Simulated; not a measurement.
# Pb3C6Se6, PBE: a self-consistent calculation at fixed positions

Program: an electronic-structure code (development build), plane waves with its own PAW datasets. The cell is a known structure type with other elements put in, then strained and with its atoms displaced. It was generated, and needn't be a real material.

## Input

Lengths are in Å, energies in eV and positions fractional. Keys for the starting density, mixing and convergence are left out.

```yaml
crystal:
  lattice:
    - [9.26498, -0.028172, 0.021445]
    - [-4.656883, 8.059119, -0.007837]
    - [0.009467, 0.001471, 4.089902]
  atoms:
    - { symbol: Pb, position: [0.50166, 0.489036, 0.494904] }
    - { symbol: Pb, position: [0.99453, 0.500541, 0.503781] }
    - { symbol: Pb, position: [0.495237, 0.992489, 0.523382] }
    - { symbol: C, position: [0.909338, 0.828851, 0.014698] }
    - { symbol: C, position: [0.096829, 0.919833, 0.966517] }
    - { symbol: C, position: [0.18416, 0.115261, 0.987388] }
    - { symbol: C, position: [0.07952, 0.153656, 0.009366] }
    - { symbol: C, position: [0.906027, 0.084394, 0.993571] }
    - { symbol: C, position: [0.824869, 0.918777, 0.013109] }
    - { symbol: Se, position: [0.799226, 0.595883, 0.993657] }
    - { symbol: Se, position: [0.202136, 0.798741, 0.005811] }
    - { symbol: Se, position: [0.414769, 0.200668, 0.007939] }
    - { symbol: Se, position: [0.212168, 0.416282, 0.981008] }
    - { symbol: Se, position: [0.792223, 0.197935, 0.029056] }
    - { symbol: Se, position: [0.585031, 0.78566, 0.978519] }
kpoints:
  mp_grid: { grid: [3, 3, 5], shift: [0.5, 0.5, 0.5] }
magnetization:
  spin_polarized: false
scf:
  occupations: { method: fermi_dirac }
  lower_state_search: "off"
hamiltonian:
  pseudopotentials: { kind: paw }
  xc: pbe
total_charge: 2
basis:
  ecutwfc: 420
```

## Result

- Free energy: -70051.1830 eV per cell, -4670.0789 eV per atom (its zero depends on the PAW datasets)
- Energy extrapolated to zero smearing: -70051.0910 eV per cell
- Valence electrons: 160
- k-points at the start of the run: 23
- Spin: not polarised

Electrons near each atom are the smooth valence density's integral over a sphere (radii in Å: Pb 1.40, C 1.06, Se 1.40). The spheres may overlap, only waves up to 11 Å⁻¹ are summed, and the values aren't ionic charges.

| Atom | Electrons |
|---|---|
| Pb 1 | 11.80 |
| Pb 2 | 11.78 |
| Pb 3 | 11.80 |
| C 4 | 4.36 |
| C 5 | 4.14 |
| C 6 | 4.75 |
| C 7 | 4.83 |
| C 8 | 4.70 |
| C 9 | 4.62 |
| Se 10 | 15.12 |
| Se 11 | 15.17 |
| Se 12 | 15.14 |
| Se 13 | 14.88 |
| Se 14 | 15.15 |
| Se 15 | 15.04 |

Long-wave Fourier components of the smooth valence density, as its integral over the cell times exp(-iG·r), in electrons:

| h k l | d, Å | Re | Im |
|---|---|---|---|
| 1 -1 0 | 8.050 | -4.59 | -1.30 |
| 0 1 0 | 8.045 | -4.40 | 0.67 |
| 1 0 0 | 8.008 | -6.31 | 0.08 |
| 1 -2 0 | 4.654 | -18.9 | 0.69 |
| 2 -1 0 | 4.632 | -18.5 | -0.23 |
| 1 1 0 | 4.630 | -17.5 | 0.89 |
| 0 0 1 | 4.090 | 64.6 | 1.92 |
| 2 -2 0 | 4.025 | -2.56 | 1.07 |
| 0 2 0 | 4.022 | -0.56 | -1.75 |
| 2 0 0 | 4.004 | -0.98 | 2.16 |
| 1 -1 1 | 3.652 | 12.4 | 1.83 |
| 1 0 1 | 3.649 | 14.8 | -2.06 |
| 0 1 1 | 3.647 | 10.8 | 0.39 |
| 0 1 -1 | 3.645 | 17.4 | 1.58 |

This state isn't known to be the ground state.
